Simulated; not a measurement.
# Ba3Y, PBE: a self-consistent calculation at fixed positions

Program: an electronic-structure code (development build), plane waves with its own PAW datasets. The cell is a known structure type with other elements put in, at an estimated volume. It was generated, and needn't be a real material.

## Input

Lengths are in Å, energies in eV and positions fractional. Keys for the starting density, mixing and convergence are left out.

```yaml
crystal:
  lattice:
    - [5.147967, 0.0, 0.0]
    - [0.0, 5.147967, 0.0]
    - [0.0, 0.0, 5.147967]
  atoms:
    - { symbol: Ba, position: [0.0, 0.5, 0.5] }
    - { symbol: Ba, position: [0.5, 0.0, 0.5] }
    - { symbol: Ba, position: [0.5, 0.5, 0.0] }
    - { symbol: "Y", position: [0.0, 0.0, 0.0] }
kpoints:
  mp_grid: { grid: [4, 4, 4], shift: [0.5, 0.5, 0.5] }
magnetization:
  spin_polarized: false
scf:
  occupations: { method: fermi_dirac, width: 0.1237 }
  lower_state_search: "off"
hamiltonian:
  pseudopotentials: { kind: paw }
  xc: pbe
basis:
  ecutwfc: 420
```

## Result

- Free energy: -21695.0893 eV per cell, -5423.7723 eV per atom (its zero depends on the PAW datasets)
- Energy extrapolated to zero smearing: -21694.9542 eV per cell
- Valence electrons: 41
- k-points at the start of the run: 4
- Spin: not polarised

Electrons near each atom are the smooth valence density's integral over a sphere (radii in Å: Ba 1.40, Y 1.40). The spheres may overlap, only waves up to 11 Å⁻¹ are summed, and the values aren't ionic charges.

| Atom | Electrons |
|---|---|
| Ba 1 | 7.52 |
| Ba 2 | 7.52 |
| Ba 3 | 7.52 |
| Y 4 | 8.94 |

Long-wave Fourier components of the smooth valence density, as its integral over the cell times exp(-iG·r), in electrons:

| h k l | d, Å | Re | Im |
|---|---|---|---|
| 0 0 1 | 5.148 | 1.56 | 0.00 |
| 0 1 0 | 5.148 | 1.56 | 0.00 |
| 1 0 0 | 5.148 | 1.56 | 0.00 |
| 0 1 1 | 3.640 | 1.71 | 0.00 |
| 0 1 -1 | 3.640 | 1.71 | 0.00 |
| 1 0 1 | 3.640 | 1.71 | 0.00 |
| 1 0 -1 | 3.640 | 1.71 | 0.00 |
| 1 1 0 | 3.640 | 1.71 | 0.00 |
| 1 -1 0 | 3.640 | 1.71 | 0.00 |
| 1 1 1 | 2.972 | 15.0 | 0.00 |
| 1 1 -1 | 2.972 | 15.0 | 0.00 |
| 1 -1 1 | 2.972 | 15.0 | 0.00 |
| 1 -1 -1 | 2.972 | 15.0 | 0.00 |
| 0 0 2 | 2.574 | 11.6 | 0.00 |

This state isn't known to be the ground state.
